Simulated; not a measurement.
# NF3, PBE: a self-consistent calculation at fixed positions

Program: an electronic-structure code (development build), plane waves with its own PAW datasets. The system is an isolated atom, molecule or cluster in a periodic box.

## Input

Lengths are in Å, energies in eV and positions fractional. Keys for the starting density, mixing and convergence are left out.

```yaml
crystal:
  lattice:
    - [11.828693, 0.0, 0.0]
    - [0.0, 12.506703, 0.0]
    - [0.0, 0.0, 12.656041]
  atoms:
    - { symbol: "N", position: [0.470620839, 0.499123702, 0.514417294] }
    - { symbol: F, position: [0.518763476, 0.569724689, 0.574801815] }
    - { symbol: F, position: [0.454938297, 0.54483685, 0.425198185] }
    - { symbol: F, position: [0.545061703, 0.430275311, 0.497461167] }
kpoints:
  mp_grid: { grid: [1, 1, 1], shift: [0.0, 0.0, 0.0] }
magnetization:
  spin_polarized: false
scf:
  occupations: { method: fermi_dirac }
  lower_state_search: "off"
hamiltonian:
  pseudopotentials: { kind: paw }
  xc: pbe
basis:
  ecutwfc: 420
```

## Result

- Free energy: -2801.7669 eV per cell, -700.4417 eV per atom (its zero depends on the PAW datasets)
- Energy extrapolated to zero smearing: -2801.7669 eV per cell
- Valence electrons: 26
- k-points at the start of the run: 1
- Spin: not polarised

Electrons near each atom are the smooth valence density's integral over a sphere (radii in Å: N 1.02, F 0.96). The spheres may overlap, only waves up to 11 Å⁻¹ are summed, and the values aren't ionic charges.

| Atom | Electrons |
|---|---|
| N 1 | 6.72 |
| F 2 | 6.92 |
| F 3 | 6.95 |
| F 4 | 7.01 |

Long-wave Fourier components of the smooth valence density, as its integral over the cell times exp(-iG·r), in electrons:

| h k l | d, Å | Re | Im |
|---|---|---|---|
| 0 0 1 | 12.656 | -24.0 | 0.35 |
| 0 1 0 | 12.507 | -23.9 | 1.89 |
| 1 0 0 | 11.829 | -24.7 | -0.10 |
| 0 1 1 | 8.896 | 21.6 | -1.52 |
| 0 1 -1 | 8.896 | 22.5 | -1.17 |
| 1 0 1 | 8.642 | 21.7 | -0.46 |
| 1 0 -1 | 8.642 | 23.9 | 0.39 |
| 1 1 0 | 8.594 | 23.7 | -1.61 |
| 1 -1 0 | 8.594 | 21.8 | 2.15 |
| 1 1 1 | 7.110 | -20.4 | 1.07 |
| 1 1 -1 | 7.110 | -23.4 | 1.36 |
| 1 -1 1 | 7.110 | -19.5 | -0.83 |
| 1 -1 -1 | 7.110 | -20.6 | -2.14 |
| 0 0 2 | 6.328 | 18.6 | -0.63 |

This state isn't known to be the ground state.
